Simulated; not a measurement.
# Y4Na4O8, a composed functional: a self-consistent calculation at fixed positions

Program: an electronic-structure code (development build), plane waves with its own PAW datasets. The cell is strained, with displaced atoms. It was generated, and needn't be a real material.

## Input

Lengths are in Å, energies in eV and positions fractional. Keys for the starting density, mixing and convergence are left out.

```yaml
crystal:
  lattice:
    - [0.144126, 6.738217, 3.39366]
    - [5.278529, 0.150588, 3.419529]
    - [5.307528, 0.089877, -3.240204]
  atoms:
    - { symbol: "Y", position: [0.620042, 0.703772, 0.048685] }
    - { symbol: "Y", position: [0.364916, 0.316501, 0.952705] }
    - { symbol: Na, position: [0.11405, 0.443486, 0.315037] }
    - { symbol: Na, position: [0.875045, 0.563624, 0.693893] }
    - { symbol: "Y", position: [0.094275, 0.951865, 0.789736] }
    - { symbol: "Y", position: [0.897604, 0.061174, 0.206159] }
    - { symbol: O, position: [0.633406, 0.950932, 0.288844] }
    - { symbol: O, position: [0.623164, 0.442727, 0.858417] }
    - { symbol: O, position: [0.390903, 0.061061, 0.724726] }
    - { symbol: O, position: [0.364221, 0.593535, 0.146456] }
    - { symbol: Na, position: [0.642114, 0.196805, 0.606665] }
    - { symbol: Na, position: [0.362909, 0.81437, 0.449009] }
    - { symbol: O, position: [0.086427, 0.189603, 0.038562] }
    - { symbol: O, position: [0.128161, 0.693395, 0.556488] }
    - { symbol: O, position: [0.866074, 0.810745, 0.952996] }
    - { symbol: O, position: [0.85893, 0.309507, 0.395811] }
kpoints:
  mp_grid: { grid: [3, 4, 4], shift: [0.0, 0.5, 0.0] }
magnetization:
  spin_polarized: false
scf:
  occupations: { method: methfessel_paxton, width: 0.0136 }
  lower_state_search: "off"
hamiltonian:
  pseudopotentials: { kind: paw }
  xc: { exchange: r2scan, correlation: pbesol }
basis:
  ecutwfc: 500
```

## Result

- Free energy: -26013.3746 eV per cell, -1625.8359 eV per atom (its zero depends on the PAW datasets)
- Energy extrapolated to zero smearing: -26013.3746 eV per cell
- Valence electrons: 128
- k-points at the start of the run: 24
- Spin: not polarised

Electrons near each atom are the smooth valence density's integral over a sphere (radii in Å: Y 1.40, Na 1.40, O 0.95). The spheres may overlap, only waves up to 11 Å⁻¹ are summed, and the values aren't ionic charges.

| Atom | Electrons |
|---|---|
| Y 1 | 8.98 |
| Y 2 | 8.77 |
| Na 3 | 8.40 |
| Na 4 | 8.44 |
| Y 5 | 8.79 |
| Y 6 | 9.07 |
| O 7 | 5.67 |
| O 8 | 5.69 |
| O 9 | 5.69 |
| O 10 | 5.67 |
| Na 11 | 8.42 |
| Na 12 | 8.39 |
| O 13 | 5.74 |
| O 14 | 5.71 |
| O 15 | 5.71 |
| O 16 | 5.73 |

Long-wave Fourier components of the smooth valence density, as the integral over the cell of the density times exp(-iG·r), in electrons:

| h k l | d, Å | Re | Im |
|---|---|---|---|
| 1 0 0 | 6.702 | 3.76 | 2.47 |
| 1 1 0 | 5.295 | 3.77 | -0.62 |
| 0 1 1 | 5.289 | -1.01 | -0.38 |
| 0 0 1 | 5.188 | 5.98 | 1.28 |
| 1 0 -1 | 5.154 | -4.31 | 4.71 |
| 0 1 0 | 5.145 | 1.39 | 0.72 |
| 1 1 1 | 4.248 | -3.80 | -1.77 |
| 1 -1 -1 | 4.061 | 1.26 | 0.96 |
| 2 1 0 | 3.579 | 0.84 | -1.33 |
| 1 0 1 | 3.510 | -4.44 | -1.15 |
| 2 0 -1 | 3.478 | 3.58 | 0.14 |
| 1 -1 0 | 3.442 | -3.99 | 2.61 |
| 2 0 0 | 3.351 | 2.40 | 0.64 |
| 1 1 -1 | 3.329 | -1.03 | -0.11 |

This state isn't known to be the ground state.
